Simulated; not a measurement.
# Sm2S4Rb2, r2SCAN with spin-orbit coupling: a self-consistent calculation at fixed positions

Program: an electronic-structure code (development build), plane waves with its own PAW datasets. The cell matches entry 4030794 of the Crystallography Open Database, at 0.995 times its volume per atom.

## Input

Lengths are in Å, energies in eV and positions fractional. Keys for the starting density, mixing and convergence are left out.

```yaml
crystal:
  lattice:
    - [4.136446, 7.16453, 0.0]
    - [-2.068223, 3.582265, 0.0]
    - [0.0, -2.388176, 7.614606]
  atoms:
    - { symbol: Sm, position: [0.25, 0.5, 0.5], spin: 5, spin_axis: [0.0, -0.29926, 0.95417] }
    - { symbol: Sm, position: [0.75, 0.5, 0.5], spin: -5, spin_axis: [0.0, -0.29926, 0.95417] }
    - { symbol: S, position: [0.11605, 0.2321, 0.6963] }
    - { symbol: S, position: [0.61605, 0.2321, 0.6963] }
    - { symbol: S, position: [0.38395, 0.7679, 0.3037] }
    - { symbol: S, position: [0.88395, 0.7679, 0.3037] }
    - { symbol: Rb, position: [0.0, 0.0, 0.0] }
    - { symbol: Rb, position: [0.5, 0.0, 0.0] }
kpoints:
  mp_grid: { grid: [3, 5, 3], shift: [0.5, 0.0, 0.5] }
magnetization:
  noncollinear: true
  spin_orbit: true
scf:
  occupations: { method: fermi_dirac, width: 0.047 }
hamiltonian:
  pseudopotentials: { kind: paw_fr }
  xc: r2scan
basis:
  ecutwfc: 500
```

## Result

- Free energy: -26667.6111 eV per cell, -3333.4514 eV per atom (its zero depends on the PAW datasets)
- Energy extrapolated to zero smearing: -26667.6110 eV per cell
- Valence electrons: 74
- k-points at the start of the run: 23
- Spin: spinor wavefunctions
- Total spin moment of the cell: about (0.0, 0.0, 0.0) μB

Electrons near each atom are the smooth valence density's integral over a sphere (radii in Å: Sm 1.40, S 1.32, Rb 1.40). The spheres may overlap, only waves up to 11 Å⁻¹ are summed, and the values aren't ionic charges. The spin moments are the program's own, under a smooth weight round each atom that overlaps its neighbours', so an atom can show some of a neighbour's spin and they needn't add up to the total.

| Atom | Electrons | Spin moment (x, y, z), μB |
|---|---|---|
| Sm 1 | 13.58 | 0.00, -1.47, 4.68 |
| Sm 2 | 13.58 | 0.00, 1.47, -4.68 |
| S 3 | 5.39 | 0.00, 0.01, -0.03 |
| S 4 | 5.39 | 0.00, -0.01, 0.03 |
| S 5 | 5.39 | 0.00, 0.01, -0.03 |
| S 6 | 5.39 | 0.00, -0.01, 0.03 |
| Rb 7 | 7.48 | 0.00, 0.00, 0.00 |
| Rb 8 | 7.48 | 0.00, 0.00, 0.00 |

Long-wave Fourier components of the smooth valence density, as its integral over the cell times exp(-iG·r), in electrons:

| h k l | d, Å | Re | Im |
|---|---|---|---|
| 0 0 1 | 7.615 | -20.0 | 0.00 |
| 0 0 2 | 3.807 | 19.8 | 0.00 |
| 0 1 0 | 3.539 | -8.12 | 0.00 |
| 2 0 0 | 3.539 | -8.13 | 0.00 |
| 2 1 -1 | 3.539 | -8.12 | 0.00 |
| 0 1 -1 | 3.418 | 16.1 | 0.00 |
| 2 0 -1 | 3.418 | 16.2 | 0.00 |
| 2 1 0 | 3.418 | 16.1 | 0.00 |
| 0 1 1 | 3.035 | 35.9 | 0.00 |
| 2 0 1 | 3.035 | 35.9 | 0.00 |
| 2 1 -2 | 3.035 | 35.9 | 0.00 |
| 0 1 -2 | 2.819 | -3.47 | 0.00 |
| 2 0 -2 | 2.819 | -3.44 | 0.00 |
| 2 1 1 | 2.819 | -3.47 | 0.00 |

This state isn't known to be the ground state. An open f shell has many self-consistent states, and a run often ends in a higher one.
